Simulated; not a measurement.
# Th2Te2, r2SCAN: a self-consistent calculation at fixed positions

Program: an electronic-structure code (development build), plane waves with its own PAW datasets. The cell is a known structure type with other elements put in, at an estimated volume, with no exact symmetry. It was generated, and needn't be a real material.

## Input

Lengths are in Å, energies in eV and positions fractional. Keys for the starting density, mixing and convergence are left out.

```yaml
crystal:
  lattice:
    - [7.51092689, 0.00602535, 0.01234312]
    - [0.00301218, 3.78698816, 0.00905355]
    - [0.00617156, 0.00905355, 3.77774334]
  atoms:
    - { symbol: Th, position: [0.008915, 0.021498, 0.038421] }
    - { symbol: Th, position: [0.473157, 0.042642, 0.998446] }
    - { symbol: Te, position: [0.240896, 0.508286, 0.512115] }
    - { symbol: Te, position: [0.761393, 0.531651, 0.493384] }
kpoints:
  mp_grid: { grid: [3, 5, 5], shift: [0.0, 0.5, 0.5] }
magnetization:
  spin_polarized: false
scf:
  occupations: { method: fermi_dirac, width: 0.0122 }
  lower_state_search: "off"
hamiltonian:
  pseudopotentials: { kind: paw }
  xc: r2scan
basis:
  ecutwfc: 500
```

## Result

- Free energy: -40483.0575 eV per cell, -10120.7644 eV per atom (its zero depends on the PAW datasets)
- Energy extrapolated to zero smearing: -40483.0557 eV per cell
- Valence electrons: 56
- k-points at the start of the run: 38
- Spin: not polarised

Electrons near each atom are the smooth valence density's integral over a sphere (radii in Å: Th 1.40, Te 1.40). The spheres may overlap, only waves up to 11 Å⁻¹ are summed, and the values aren't ionic charges.

| Atom | Electrons |
|---|---|
| Th 1 | 8.65 |
| Th 2 | 8.60 |
| Te 3 | 14.43 |
| Te 4 | 14.31 |

Long-wave Fourier components of the smooth valence density, as its integral over the cell times exp(-iG·r), in electrons:

| h k l | d, Å | Re | Im |
|---|---|---|---|
| 1 0 0 | 7.511 | 2.01 | -2.21 |
| 0 1 0 | 3.787 | -11.1 | 0.51 |
| 0 0 1 | 3.778 | -11.2 | -0.94 |
| 2 0 0 | 3.755 | -11.4 | 1.58 |
| 1 1 0 | 3.384 | -2.90 | -0.12 |
| 1 -1 0 | 3.379 | 0.68 | -1.67 |
| 1 0 1 | 3.379 | -0.23 | -2.31 |
| 1 0 -1 | 3.370 | -2.55 | 0.04 |
| 0 1 1 | 2.681 | 22.2 | -4.22 |
| 2 1 0 | 2.669 | 21.9 | -2.79 |
| 0 1 -1 | 2.668 | 22.2 | -2.28 |
| 2 0 1 | 2.668 | 22.1 | -0.55 |
| 2 -1 0 | 2.664 | 21.8 | 3.52 |
| 2 0 -1 | 2.659 | 21.9 | 1.31 |

This state isn't known to be the ground state.
